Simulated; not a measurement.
# B4Mg4Ca2, PBEsol: a self-consistent calculation at fixed positions

Program: an electronic-structure code (development build), plane waves with its own PAW datasets. The cell is a known structure type with other elements put in, at an estimated volume. It was generated, and needn't be a real material.

## Input

Lengths are in Å, energies in eV and positions fractional. Keys for the starting density, mixing and convergence are left out.

```yaml
crystal:
  lattice:
    - [0.0, 4.737759, 3.007865]
    - [0.0, -4.737759, 3.007865]
    - [5.490109, 0.0, -3.007865]
  atoms:
    - { symbol: B, position: [0.3202, 0.6798, 0.0] }
    - { symbol: B, position: [0.6798, 0.3202, 0.0] }
    - { symbol: B, position: [0.4298, 0.5702, 0.5] }
    - { symbol: B, position: [0.0702, 0.9298, 0.5] }
    - { symbol: Mg, position: [0.371, 0.371, 0.742] }
    - { symbol: Mg, position: [0.629, 0.629, 0.258] }
    - { symbol: Mg, position: [0.379, 0.879, 0.758] }
    - { symbol: Mg, position: [0.121, 0.621, 0.242] }
    - { symbol: Ca, position: [0.0, 0.0, 0.0] }
    - { symbol: Ca, position: [0.75, 0.25, 0.5] }
kpoints:
  mp_grid: { grid: [4, 4, 4], shift: [0.0, 0.0, 0.0] }
magnetization:
  spin_polarized: false
scf:
  occupations: { method: fermi_dirac }
  lower_state_search: "off"
hamiltonian:
  pseudopotentials: { kind: paw }
  xc: pbesol
basis:
  ecutwfc: 420
```

## Result

- Free energy: -11838.0799 eV per cell, -1183.8080 eV per atom (its zero depends on the PAW datasets)
- Energy extrapolated to zero smearing: -11837.9926 eV per cell
- Valence electrons: 72
- k-points at the start of the run: 18
- Spin: not polarised

Electrons near each atom are the smooth valence density's integral over a sphere (radii in Å: B 1.15, Mg 1.40, Ca 1.40). The spheres may overlap, only waves up to 11 Å⁻¹ are summed, and the values aren't ionic charges.

| Atom | Electrons |
|---|---|
| B 1 | 2.62 |
| B 2 | 2.62 |
| B 3 | 2.62 |
| B 4 | 2.62 |
| Mg 5 | 9.68 |
| Mg 6 | 9.68 |
| Mg 7 | 9.68 |
| Mg 8 | 9.68 |
| Ca 9 | 8.44 |
| Ca 10 | 8.44 |

Long-wave Fourier components of the smooth valence density, as its integral over the cell times exp(-iG·r), in electrons:

| h k l | d, Å | Re | Im |
|---|---|---|---|
| 0 1 0 | 4.609 | -6.05 | 6.05 |
| 1 0 0 | 4.609 | -6.05 | -6.05 |
| 0 1 -1 | 4.609 | -6.05 | -6.05 |
| 1 0 -1 | 4.609 | -6.05 | 6.05 |
| 1 -1 1 | 3.587 | 6.64 | 0.00 |
| 1 -1 -1 | 3.587 | 6.64 | 0.00 |
| 0 1 1 | 2.969 | 15.1 | 15.1 |
| 0 1 -2 | 2.969 | 15.1 | -15.1 |
| 1 0 1 | 2.969 | 15.1 | -15.1 |
| 1 0 -2 | 2.969 | 15.1 | 15.1 |
| 0 0 2 | 2.745 | -12.2 | 0.00 |
| 1 -2 0 | 2.710 | -2.04 | 2.04 |
| 1 -2 1 | 2.710 | -2.04 | -2.04 |
| 2 -1 0 | 2.710 | -2.04 | 2.04 |

This state isn't known to be the ground state.
